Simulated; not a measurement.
# P2O7Cu2, PBE: a self-consistent calculation at fixed positions

Program: an electronic-structure code (development build), plane waves with its own PAW datasets. The cell is disordered. It was generated, and needn't be a real material.

## Input

Lengths are in Å, energies in eV and positions fractional. Keys for the starting density, mixing and convergence are left out.

```yaml
crystal:
  lattice:
    - [4.608896, -0.947897, 0.792467]
    - [-0.316379, 5.075182, 0.542086]
    - [0.777672, -0.315954, 5.852978]
  atoms:
    - { symbol: P, position: [0.777113, 0.768844, 0.26947] }
    - { symbol: P, position: [0.065948, 0.257001, 0.074251] }
    - { symbol: O, position: [0.250276, 0.89679, 0.960738] }
    - { symbol: O, position: [0.727591, 0.335889, 0.409355] }
    - { symbol: O, position: [0.276757, 0.455223, 0.459413] }
    - { symbol: O, position: [0.378512, 0.635539, 0.13302] }
    - { symbol: O, position: [0.979765, 0.177116, 0.725076] }
    - { symbol: O, position: [0.66347, 0.98748, 0.597731] }
    - { symbol: O, position: [0.38433, 0.578452, 0.739496] }
    - { symbol: Cu, position: [0.861442, 0.608898, 0.820198] }
    - { symbol: Cu, position: [0.283585, 0.985134, 0.396033] }
kpoints:
  mp_grid: { grid: [4, 4, 3], shift: [0.0, 0.5, 0.0] }
magnetization:
  spin_polarized: false
scf:
  occupations: { method: fermi_dirac }
  lower_state_search: "off"
hamiltonian:
  pseudopotentials: { kind: paw }
  xc: pbe
basis:
  ecutwfc: 420
```

## Result

- Free energy: -18706.1901 eV per cell, -1700.5627 eV per atom (its zero depends on the PAW datasets)
- Energy extrapolated to zero smearing: -18706.0540 eV per cell
- Valence electrons: 90
- k-points at the start of the run: 24
- Spin: not polarised

Electrons near each atom are the smooth valence density's integral over a sphere (radii in Å: P 1.39, O 0.95, Cu 1.40). The spheres may overlap, only waves up to 11 Å⁻¹ are summed, and the values aren't ionic charges.

| Atom | Electrons |
|---|---|
| P 1 | 4.04 |
| P 2 | 3.97 |
| O 3 | 5.31 |
| O 4 | 5.32 |
| O 5 | 5.26 |
| O 6 | 5.34 |
| O 7 | 5.29 |
| O 8 | 5.25 |
| O 9 | 5.28 |
| Cu 10 | 17.91 |
| Cu 11 | 17.97 |

Long-wave Fourier components of the smooth valence density, as its integral over the cell times exp(-iG·r), in electrons:

| h k l | d, Å | Re | Im |
|---|---|---|---|
| 0 0 1 | 5.592 | -10.2 | 7.03 |
| 0 1 0 | 4.926 | -0.13 | 11.5 |
| 1 0 0 | 4.386 | 3.58 | -8.84 |
| 1 0 1 | 4.163 | -8.45 | 19.4 |
| 0 1 1 | 3.950 | -19.3 | -3.34 |
| 1 -1 0 | 3.817 | -5.56 | -13.0 |
| 0 1 -1 | 3.486 | -7.54 | 24.9 |
| 1 -1 1 | 3.462 | 2.03 | 3.34 |
| 1 0 -1 | 3.012 | 25.2 | -5.22 |
| 1 1 1 | 2.957 | -6.39 | -9.16 |
| 1 1 0 | 2.914 | -3.56 | -18.1 |
| 1 -1 -1 | 2.914 | 4.65 | -3.06 |
| 1 0 2 | 2.802 | -3.35 | -7.24 |
| 0 0 2 | 2.796 | -3.97 | 21.7 |

This state isn't known to be the ground state.
